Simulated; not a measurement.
# I2O2Cl2, a composed functional: a self-consistent calculation at fixed positions

Program: an electronic-structure code (development build), plane waves with its own PAW datasets. The cell is a known structure type with other elements put in, at an estimated volume. It was generated, and needn't be a real material.

## Input

Lengths are in Å, energies in eV and positions fractional. Keys for the starting density, mixing and convergence are left out.

```yaml
crystal:
  lattice:
    - [4.033803, 0.0, 0.0]
    - [0.0, 3.597447, 0.0]
    - [0.0, 0.0, 8.616539]
  atoms:
    - { symbol: I, position: [0.0, 0.5, 0.113] }
    - { symbol: I, position: [0.5, 0.0, 0.887] }
    - { symbol: O, position: [0.0, 0.0, 0.98] }
    - { symbol: O, position: [0.5, 0.5, 0.02] }
    - { symbol: Cl, position: [0.0, 0.0, 0.336] }
    - { symbol: Cl, position: [0.5, 0.5, 0.664] }
kpoints:
  mp_grid: { grid: [3, 3, 1], shift: [0, 0, 0] }
magnetization:
  spin_polarized: false
scf:
  occupations: { method: methfessel_paxton, width: 0.0139 }
hamiltonian:
  pseudopotentials: { kind: paw }
  xc:
    exchange: hjs_pbesol
    correlation: pbesol
    exx: { coeff: 0.224, omega: 0.233 }
basis:
  ecutwfc: 420
```

## Result

The hybrid ran on the mesh above. Its free energy and density were then corrected to a 5×5×2 mesh, by adding the change that a PBEsol run showed between the two meshes.

- Free energy: -18158.2187 eV per cell, -3026.3698 eV per atom (its zero depends on the PAW datasets)
- Valence electrons: 60
- k-points at the start of the run: 4
- Spin: not polarised

Electrons near each atom are the smooth valence density's integral over a sphere (radii in Å: I 1.40, O 0.95, Cl 1.28). The spheres may overlap, only waves up to 11 Å⁻¹ are summed, and the values aren't ionic charges.

| Atom | Electrons |
|---|---|
| I 1 | 15.18 |
| I 2 | 15.18 |
| O 3 | 5.74 |
| O 4 | 5.74 |
| Cl 5 | 6.18 |
| Cl 6 | 6.18 |

Long-wave Fourier components of the smooth valence density, as its integral over the cell times exp(-iG·r), in electrons:

| h k l | d, Å | Re | Im |
|---|---|---|---|
| 0 0 1 | 8.617 | 28.4 | 0.00 |
| 0 0 2 | 4.308 | 9.03 | 0.00 |
| 1 0 1 | 3.653 | 0.00 | -21.2 |
| 1 0 -1 | 3.653 | 0.00 | 21.2 |
| 0 1 1 | 3.320 | 0.00 | 8.38 |
| 0 1 -1 | 3.320 | 0.00 | -8.38 |
| 1 0 2 | 2.945 | 0.00 | -11.3 |
| 1 0 -2 | 2.945 | 0.00 | 11.3 |
| 0 0 3 | 2.872 | 4.38 | 0.00 |
| 0 1 2 | 2.761 | 0.00 | 25.8 |
| 0 1 -2 | 2.761 | 0.00 | -25.8 |
| 1 1 0 | 2.685 | -4.16 | 0.00 |
| 1 -1 0 | 2.685 | -4.16 | 0.00 |
| 1 1 1 | 2.563 | -8.02 | 0.00 |

This state isn't known to be the ground state.
